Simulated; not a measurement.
# I6HfRb2, PBE: a self-consistent calculation at fixed positions

Program: an electronic-structure code (development build), plane waves with its own PAW datasets. The cell is a known structure type with other elements put in, then strained and with its atoms displaced. It was generated, and needn't be a real material.

## Input

Lengths are in Å, energies in eV and positions fractional. Keys for the starting density, mixing and convergence are left out.

```yaml
crystal:
  lattice:
    - [-0.062481, 5.854384, 6.05488]
    - [5.725492, 0.014516, 5.977883]
    - [5.869846, 5.921741, -0.129838]
  atoms:
    - { symbol: I, position: [0.760372, 0.241733, 0.263386] }
    - { symbol: I, position: [0.277488, 0.735593, 0.22343] }
    - { symbol: I, position: [0.298132, 0.802182, 0.709459] }
    - { symbol: I, position: [0.732735, 0.256801, 0.73237] }
    - { symbol: I, position: [0.314876, 0.231047, 0.788831] }
    - { symbol: I, position: [0.798189, 0.786824, 0.190244] }
    - { symbol: Hf, position: [0.017718, 0.974109, 0.976184] }
    - { symbol: Rb, position: [0.233992, 0.235314, 0.218562] }
    - { symbol: Rb, position: [0.748312, 0.741363, 0.700647] }
kpoints:
  mp_grid: { grid: [3, 3, 3], shift: [0.0, 0.0, 0.0] }
magnetization:
  spin_polarized: false
scf:
  occupations: { method: cold, width: 0.0149 }
  lower_state_search: "off"
hamiltonian:
  pseudopotentials: { kind: paw }
  xc: pbe
basis:
  ecutwfc: 420
```

## Result

- Free energy: -67342.4944 eV per cell, -7482.4994 eV per atom (its zero depends on the PAW datasets)
- Energy extrapolated to zero smearing: -67342.4944 eV per cell
- Valence electrons: 146
- k-points at the start of the run: 14
- Spin: not polarised

Electrons near each atom are the smooth valence density's integral over a sphere (radii in Å: I 1.40, Hf 1.40, Rb 1.40). The spheres may overlap, only waves up to 11 Å⁻¹ are summed, and the values aren't ionic charges.

| Atom | Electrons |
|---|---|
| I 1 | 15.08 |
| I 2 | 15.10 |
| I 3 | 15.17 |
| I 4 | 15.08 |
| I 5 | 15.10 |
| I 6 | 15.25 |
| Hf 7 | 23.82 |
| Rb 8 | 7.44 |
| Rb 9 | 7.43 |

Long-wave Fourier components of the smooth valence density, as its integral over the cell times exp(-iG·r), in electrons:

| h k l | d, Å | Re | Im |
|---|---|---|---|
| 0 0 1 | 6.975 | 27.6 | 3.63 |
| 1 0 0 | 6.869 | 14.7 | -1.33 |
| 1 1 1 | 6.778 | 20.2 | 5.05 |
| 0 1 0 | 6.752 | 32.3 | 2.35 |
| 1 1 0 | 6.078 | 38.3 | 1.96 |
| 1 0 1 | 5.880 | 35.8 | -17.2 |
| 0 1 1 | 5.826 | 37.0 | 9.04 |
| 1 0 -1 | 4.281 | 9.61 | 4.87 |
| 0 1 -1 | 4.244 | 7.29 | -1.40 |
| 2 1 1 | 4.208 | 9.26 | 10.4 |
| 1 1 2 | 4.167 | 0.05 | 4.72 |
| 1 2 1 | 4.135 | 8.58 | 34.9 |
| 1 -1 0 | 4.110 | 4.43 | -10.4 |
| 1 1 -1 | 3.689 | 4.03 | 6.61 |

This state isn't known to be the ground state.
